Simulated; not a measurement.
# Ga7Ce3, PBE: a self-consistent calculation at fixed positions

Program: an electronic-structure code (development build), plane waves with its own PAW datasets. The cell is a known structure type with other elements put in, at an estimated volume. It was generated, and needn't be a real material.

## Input

Lengths are in Å, energies in eV and positions fractional. Keys for the starting density, mixing and convergence are left out.

```yaml
crystal:
  lattice:
    - [4.21789789, 0.0, 0.0]
    - [2.10894895, -12.5393012, 0.0]
    - [0.0, 0.0, -4.14469449]
  atoms:
    - { symbol: Ga, position: [0.205, 0.59, 0.5] }
    - { symbol: Ga, position: [0.795, 0.41, 0.5] }
    - { symbol: Ga, position: [0.095, 0.81, 0.0] }
    - { symbol: Ga, position: [0.905, 0.19, 0.0] }
    - { symbol: Ce, position: [0.0, 0.0, 0.5], spin: 0.06 }
    - { symbol: Ga, position: [0.403, 0.194, 0.5] }
    - { symbol: Ga, position: [0.597, 0.806, 0.5] }
    - { symbol: Ga, position: [0.5, 0.0, 0.0] }
    - { symbol: Ce, position: [0.317, 0.366, 0.0], spin: -0.06 }
    - { symbol: Ce, position: [0.683, 0.634, 0.0], spin: 0.06 }
kpoints:
  mp_grid: { grid: [4, 2, 4], shift: [0.5, 0.5, 0.5] }
magnetization:
  spin_polarized: true
scf:
  occupations: { method: fermi_dirac }
  lower_state_search: "off"
hamiltonian:
  pseudopotentials: { kind: paw }
  xc: pbe
basis:
  ecutwfc: 420
```

## Result

- Free energy: -46210.7306 eV per cell, -4621.0731 eV per atom (its zero depends on the PAW datasets)
- Valence electrons: 127
- Spin: collinear
- Total spin moment of the cell: about 0.6 μB

Electrons near each atom are the smooth valence density's integral over a sphere (radii in Å: Ga 1.40, Ce 1.40). The spheres may overlap, only waves up to 11 Å⁻¹ are summed, and the values aren't ionic charges. The spin moments are the program's own, from other spheres that don't overlap.

| Atom | Electrons | Spin moment, μB |
|---|---|---|
| Ga 1 | 11.98 | 0.01 |
| Ga 2 | 11.98 | -0.01 |
| Ga 3 | 11.93 | 0.01 |
| Ga 4 | 11.93 | 0.01 |
| Ce 5 | 9.44 | 0.42 |
| Ga 6 | 11.96 | 0.00 |
| Ga 7 | 11.96 | 0.01 |
| Ga 8 | 12.03 | 0.01 |
| Ce 9 | 9.37 | -0.15 |
| Ce 10 | 9.37 | 0.22 |

Long-wave Fourier components of the smooth valence density, as its integral over the cell times exp(-iG·r), in electrons:

| h k l | d, Å | Re | Im |
|---|---|---|---|
| 0 1 0 | 12.539 | 5.58 | 0.00 |
| 0 2 0 | 6.270 | -6.02 | 0.00 |
| 0 3 0 | 4.180 | -5.36 | 0.00 |
| 1 0 0 | 4.160 | -3.22 | 0.00 |
| 1 1 0 | 4.160 | -3.22 | 0.00 |
| 0 0 1 | 4.145 | -3.54 | 0.00 |
| 0 1 1 | 3.935 | 12.9 | 0.00 |
| 0 1 -1 | 3.935 | 12.9 | 0.00 |
| 1 2 0 | 3.766 | -6.40 | 0.00 |
| 1 -1 0 | 3.766 | -6.40 | 0.00 |
| 0 2 1 | 3.458 | -4.79 | 0.00 |
| 0 2 -1 | 3.458 | -4.79 | 0.00 |
| 1 3 0 | 3.228 | 5.75 | 0.00 |
| 1 -2 0 | 3.228 | 5.75 | 0.00 |

This state isn't known to be the ground state. An open f shell has many self-consistent states, and a run often ends in a higher one.
